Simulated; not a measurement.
# AsSe2Rb, r2SCAN: a self-consistent calculation at fixed positions

Program: an electronic-structure code (development build), plane waves with its own PAW datasets. The cell is a known structure type with other elements put in, at an estimated volume. It was generated, and needn't be a real material.

## Input

Lengths are in Å, energies in eV and positions fractional. Keys for the starting density, mixing and convergence are left out.

```yaml
crystal:
  lattice:
    - [2.098044, 3.633919, 0.0]
    - [-2.098044, 3.633919, 0.0]
    - [-2.098044, 1.211303, 7.635131]
  atoms:
    - { symbol: As, position: [0.5, 0.0, 0.5] }
    - { symbol: Se, position: [0.2327, 0.5346, 0.6981] }
    - { symbol: Se, position: [0.7673, 0.4654, 0.3019] }
    - { symbol: Rb, position: [0.0, 0.0, 0.0] }
kpoints:
  mp_grid: { grid: [5, 5, 3], shift: [0.0, 0.0, 0.5] }
magnetization:
  spin_polarized: false
scf:
  occupations: { method: fermi_dirac }
  lower_state_search: "off"
hamiltonian:
  pseudopotentials: { kind: paw }
  xc: r2scan
basis:
  ecutwfc: 500
```

## Result

- Free energy: -19100.9454 eV per cell, -4775.2364 eV per atom (its zero depends on the PAW datasets)
- Energy extrapolated to zero smearing: -19100.9441 eV per cell
- Valence electrons: 56
- k-points at the start of the run: 24
- Spin: not polarised

Electrons near each atom are the smooth valence density's integral over a sphere (radii in Å: As 1.40, Se 1.40, Rb 1.40). The spheres may overlap, only waves up to 11 Å⁻¹ are summed, and the values aren't ionic charges.

| Atom | Electrons |
|---|---|
| As 1 | 13.49 |
| Se 2 | 14.92 |
| Se 3 | 14.92 |
| Rb 4 | 7.47 |

Long-wave Fourier components of the smooth valence density, as the integral over the cell of the density times exp(-iG·r), in electrons:

| h k l | d, Å | Re | Im |
|---|---|---|---|
| 0 0 1 | 7.635 | -15.8 | 0.00 |
| 0 0 2 | 3.818 | -3.24 | 0.00 |
| 0 1 1 | 3.589 | -3.26 | 0.00 |
| 1 0 0 | 3.589 | -3.26 | 0.00 |
| 1 1 0 | 3.589 | -3.26 | 0.00 |
| 1 1 1 | 3.464 | -7.52 | 0.00 |
| 0 1 0 | 3.464 | -7.52 | 0.00 |
| 1 0 -1 | 3.464 | -7.52 | 0.00 |
| 0 1 2 | 3.068 | 34.4 | 0.00 |
| 1 0 1 | 3.068 | 34.4 | 0.00 |
| 1 1 -1 | 3.068 | 34.4 | 0.00 |
| 1 1 2 | 2.847 | 5.13 | 0.00 |
| 0 1 -1 | 2.847 | 5.13 | 0.00 |
| 1 0 -2 | 2.847 | 5.13 | 0.00 |

This state isn't known to be the ground state.
